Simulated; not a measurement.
# Al2Os, LDA with spin-orbit coupling: a self-consistent calculation at fixed positions

Program: an electronic-structure code (development build), plane waves with its own PAW datasets. The cell is a known structure type with other elements put in, at an estimated volume. It was generated, and needn't be a real material.

## Input

Lengths are in Å, energies in eV and positions fractional. Keys for the starting density, mixing and convergence are left out.

```yaml
crystal:
  lattice:
    - [4.021383, 0.0, 0.0]
    - [-2.010692, 3.482621, 0.0]
    - [0.0, 0.0, 3.814265]
  atoms:
    - { symbol: Al, position: [0.3333, 0.6667, 0.5] }
    - { symbol: Al, position: [0.6666, 0.3333, 0.5] }
    - { symbol: Os, position: [0.0, 0.0, 0.0], spin: 2, spin_axis: [0.36718, 0.84127, -0.39679] }
kpoints:
  mp_grid: { grid: [5, 5, 5], shift: [0.0, 0.0, 0.0] }
magnetization:
  noncollinear: true
  spin_orbit: true
scf:
  occupations: { method: gaussian, width: 0.0202 }
hamiltonian:
  pseudopotentials: { kind: paw_fr }
  xc: lda
basis:
  ecutwfc: 420
```

## Result

- Free energy: -12168.8262 eV per cell, -4056.2754 eV per atom (its zero depends on the PAW datasets)
- Energy extrapolated to zero smearing: -12168.8257 eV per cell
- Valence electrons: 22
- k-points at the start of the run: 125
- Spin: spinor wavefunctions
- Total spin moment of the cell: about (0.0, 0.0, -0.1) μB

Electrons near each atom are the smooth valence density's integral over a sphere (radii in Å: Al 1.40, Os 1.40). The spheres may overlap, only waves up to 11 Å⁻¹ are summed, and the values aren't ionic charges. The spin moments are the program's own, under a smooth weight round each atom that overlaps its neighbours', so an atom can show some of a neighbour's spin and they needn't add up to the total.

| Atom | Electrons | Spin moment (x, y, z), μB |
|---|---|---|
| Al 1 | 2.35 | 0.00, 0.00, -0.01 |
| Al 2 | 2.35 | 0.00, 0.00, -0.01 |
| Os 3 | 14.47 | 0.01, 0.02, -0.05 |

Long-wave Fourier components of the smooth valence density, as its integral over the cell times exp(-iG·r), in electrons:

| h k l | d, Å | Re | Im |
|---|---|---|---|
| 0 0 1 | 3.814 | 9.01 | 0.00 |
| 0 1 0 | 3.483 | 9.56 | 0.00 |
| 1 -1 0 | 3.483 | 9.56 | 0.00 |
| 1 0 0 | 3.483 | 9.56 | 0.00 |
| 0 1 1 | 2.572 | 7.70 | 0.00 |
| 0 1 -1 | 2.572 | 7.70 | 0.00 |
| 1 -1 1 | 2.572 | 7.70 | 0.00 |
| 1 -1 -1 | 2.572 | 7.70 | 0.00 |
| 1 0 1 | 2.572 | 7.70 | 0.00 |
| 1 0 -1 | 2.572 | 7.70 | 0.00 |
| 1 -2 0 | 2.011 | 4.85 | 0.00 |
| 1 1 0 | 2.011 | 4.85 | 0.00 |
| 2 -1 0 | 2.011 | 4.85 | 0.00 |
| 0 0 2 | 1.907 | 4.53 | 0.00 |

This state isn't known to be the ground state.
